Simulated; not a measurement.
# LaAg2In, r2SCAN: a self-consistent calculation at fixed positions

Program: an electronic-structure code (development build), plane waves with its own PAW datasets. The cell is a known structure type with other elements put in, then strained and with its atoms displaced. It was generated, and needn't be a real material.

## Input

Lengths are in Å, energies in eV and positions fractional. Keys for the starting density, mixing and convergence are left out.

```yaml
crystal:
  lattice:
    - [-0.033432, 3.521779, 3.54575]
    - [3.540365, -0.03492, 3.547239]
    - [3.531264, 3.514167, -0.02582]
  atoms:
    - { symbol: La, position: [0.50649, 0.492025, 0.503631] }
    - { symbol: Ag, position: [0.236696, 0.246761, 0.224085] }
    - { symbol: Ag, position: [0.739653, 0.791135, 0.745263] }
    - { symbol: In, position: [0.036955, 0.978217, 0.007593] }
kpoints:
  mp_grid: { grid: [5, 5, 5], shift: [0.0, 0.0, 0.0] }
magnetization:
  spin_polarized: false
scf:
  occupations: { method: gaussian, width: 0.0187 }
  lower_state_search: "off"
hamiltonian:
  pseudopotentials: { kind: paw }
  xc: r2scan
basis:
  ecutwfc: 500
```

## Result

- Free energy: -27085.7605 eV per cell, -6771.4401 eV per atom (its zero depends on the PAW datasets)
- Energy extrapolated to zero smearing: -27085.7603 eV per cell
- Valence electrons: 62
- k-points at the start of the run: 63
- Spin: not polarised

Electrons near each atom are the smooth valence density's integral over a sphere (radii in Å: La 1.40, Ag 1.40, In 1.40). The spheres may overlap, only waves up to 11 Å⁻¹ are summed, and the values aren't ionic charges.

| Atom | Electrons |
|---|---|
| La 1 | 8.27 |
| Ag 2 | 18.17 |
| Ag 3 | 18.17 |
| In 4 | 11.50 |

Long-wave Fourier components of the smooth valence density, as the integral over the cell of the density times exp(-iG·r), in electrons:

| h k l | d, Å | Re | Im |
|---|---|---|---|
| 0 1 0 | 4.116 | 7.50 | 0.49 |
| 1 0 0 | 4.113 | 3.44 | -1.92 |
| 0 0 1 | 4.101 | 5.41 | -0.12 |
| 1 1 1 | 4.062 | -3.08 | -1.59 |
| 1 1 0 | 3.559 | -14.1 | 0.48 |
| 0 1 1 | 3.552 | -13.8 | 1.54 |
| 1 0 1 | 3.535 | -14.3 | -7.49 |
| 1 0 -1 | 2.523 | 30.8 | -1.69 |
| 1 -1 0 | 2.521 | 29.9 | 1.65 |
| 0 1 -1 | 2.518 | 30.2 | -3.31 |
| 1 2 1 | 2.506 | 29.3 | -1.31 |
| 2 1 1 | 2.498 | 29.5 | 0.22 |
| 1 1 2 | 2.491 | 29.3 | 1.78 |
| 1 -1 -1 | 2.151 | 6.73 | -1.18 |

This state isn't known to be the ground state.
